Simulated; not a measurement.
# Cd2Na2O6B2, r2SCAN: a self-consistent calculation at fixed positions

Program: an electronic-structure code (development build), plane waves with its own PAW datasets. The cell is a known structure type with other elements put in, then strained and with its atoms displaced. It was generated, and needn't be a real material.

## Input

Lengths are in Å, energies in eV and positions fractional. Keys for the starting density, mixing and convergence are left out.

```yaml
crystal:
  lattice:
    - [5.163233, -0.035056, 0.038917]
    - [2.612387, -4.465652, -0.043771]
    - [0.916674, -0.084813, -5.259415]
  atoms:
    - { symbol: Cd, position: [0.012076, 0.992506, 0.001679] }
    - { symbol: Cd, position: [0.011479, 0.000902, 0.498661] }
    - { symbol: Na, position: [0.340237, 0.31548, 0.760027] }
    - { symbol: Na, position: [0.669524, 0.664309, 0.258343] }
    - { symbol: O, position: [0.815896, 0.822773, 0.795229] }
    - { symbol: O, position: [0.357362, 0.831169, 0.715826] }
    - { symbol: O, position: [0.177244, 0.181575, 0.198859] }
    - { symbol: O, position: [0.648955, 0.174146, 0.302058] }
    - { symbol: O, position: [0.840375, 0.364176, 0.754991] }
    - { symbol: O, position: [0.169092, 0.636752, 0.253719] }
    - { symbol: B, position: [0.661101, 0.645734, 0.761063] }
    - { symbol: B, position: [0.346216, 0.319424, 0.24673] }
kpoints:
  mp_grid: { grid: [4, 4, 4], shift: [0.5, 0.5, 0.0] }
magnetization:
  spin_polarized: false
scf:
  occupations: { method: fermi_dirac }
  lower_state_search: "off"
hamiltonian:
  pseudopotentials: { kind: paw }
  xc: r2scan
basis:
  ecutwfc: 500
```

## Result

- Free energy: -23242.1881 eV per cell, -1936.8490 eV per atom (its zero depends on the PAW datasets)
- Energy extrapolated to zero smearing: -23242.1881 eV per cell
- Valence electrons: 100
- k-points at the start of the run: 32
- Spin: not polarised

Electrons near each atom are the smooth valence density's integral over a sphere (radii in Å: Cd 1.40, Na 1.40, O 0.95, B 1.15). The spheres may overlap, only waves up to 11 Å⁻¹ are summed, and the values aren't ionic charges.

| Atom | Electrons |
|---|---|
| Cd 1 | 19.55 |
| Cd 2 | 19.45 |
| Na 3 | 8.35 |
| Na 4 | 8.33 |
| O 5 | 5.86 |
| O 6 | 5.98 |
| O 7 | 5.95 |
| O 8 | 5.94 |
| O 9 | 6.07 |
| O 10 | 5.95 |
| B 11 | 5.26 |
| B 12 | 4.80 |

Long-wave Fourier components of the smooth valence density, as its integral over the cell times exp(-iG·r), in electrons:

| h k l | d, Å | Re | Im |
|---|---|---|---|
| 0 0 1 | 5.264 | 0.68 | -0.08 |
| 0 1 0 | 4.446 | 26.5 | -0.03 |
| 1 1 0 | 4.436 | 23.8 | -2.39 |
| 1 0 0 | 4.403 | 26.3 | -2.03 |
| 1 1 1 | 3.691 | -1.56 | -0.66 |
| 1 0 1 | 3.611 | 2.86 | -1.81 |
| 0 1 1 | 3.447 | 0.59 | 0.82 |
| 0 1 -1 | 3.349 | -0.80 | -0.40 |
| 1 0 -1 | 3.184 | 2.26 | -0.29 |
| 1 1 -1 | 3.156 | -3.96 | 1.57 |
| 0 0 2 | 2.632 | -12.1 | 2.49 |
| 1 2 0 | 2.572 | 30.6 | 0.63 |
| 1 -1 0 | 2.552 | 29.7 | -3.15 |
| 2 1 0 | 2.546 | 29.8 | -3.19 |

This state isn't known to be the ground state.
